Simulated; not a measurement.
# Bi2O2Cl2, PBE: a self-consistent calculation at fixed positions

Program: an electronic-structure code (development build), plane waves with its own PAW datasets. The cell is strained, with displaced atoms. It was generated, and needn't be a real material.

## Input

Lengths are in Å, energies in eV and positions fractional. Keys for the starting density, mixing and convergence are left out.

```yaml
crystal:
  lattice:
    - [3.943708, -0.019122, 0.010102]
    - [-0.019122, 3.992278, 0.018419]
    - [0.01914, 0.034897, 7.506504]
  atoms:
    - { symbol: Bi, position: [0.988303, 0.467389, 0.170422] }
    - { symbol: Bi, position: [0.498364, 0.978945, 0.832386] }
    - { symbol: O, position: [0.005976, 0.044088, 0.981824] }
    - { symbol: O, position: [0.546832, 0.538482, 0.006787] }
    - { symbol: Cl, position: [0.972134, 0.533455, 0.645624] }
    - { symbol: Cl, position: [0.525161, 0.985217, 0.357054] }
kpoints:
  mp_grid: { grid: [5, 5, 3], shift: [0.0, 0.0, 0.0] }
magnetization:
  spin_polarized: false
scf:
  occupations: { method: gaussian, width: 0.029 }
  lower_state_search: "off"
hamiltonian:
  pseudopotentials: { kind: paw }
  xc: pbe
basis:
  ecutwfc: 420
```

## Result

- Free energy: -28089.0841 eV per cell, -4681.5140 eV per atom (its zero depends on the PAW datasets)
- Energy extrapolated to zero smearing: -28089.0841 eV per cell
- Valence electrons: 56
- k-points at the start of the run: 38
- Spin: not polarised

Electrons near each atom are the smooth valence density's integral over a sphere (radii in Å: Bi 1.40, O 0.95, Cl 1.28). The spheres may overlap, only waves up to 11 Å⁻¹ are summed, and the values aren't ionic charges.

| Atom | Electrons |
|---|---|
| Bi 1 | 12.60 |
| Bi 2 | 12.61 |
| O 3 | 5.65 |
| O 4 | 5.67 |
| Cl 5 | 6.19 |
| Cl 6 | 6.18 |

Long-wave Fourier components of the smooth valence density, as its integral over the cell times exp(-iG·r), in electrons:

| h k l | d, Å | Re | Im |
|---|---|---|---|
| 0 0 1 | 7.506 | 16.4 | 0.39 |
| 0 1 0 | 3.992 | 0.15 | 0.56 |
| 1 0 0 | 3.943 | 0.20 | 3.49 |
| 0 0 2 | 3.753 | -2.31 | 0.92 |
| 0 1 1 | 3.538 | -2.78 | 8.42 |
| 0 1 -1 | 3.511 | 2.80 | -10.9 |
| 1 0 1 | 3.498 | 0.72 | -7.67 |
| 1 0 -1 | 3.484 | -0.55 | 8.91 |
| 1 -1 0 | 2.819 | -12.1 | 2.22 |
| 1 1 0 | 2.792 | -12.7 | -6.16 |
| 0 1 2 | 2.747 | -1.14 | 19.0 |
| 1 0 2 | 2.726 | 0.45 | -15.8 |
| 0 1 -2 | 2.722 | 1.35 | -18.8 |
| 1 0 -2 | 2.712 | -0.84 | 16.9 |

This state isn't known to be the ground state.
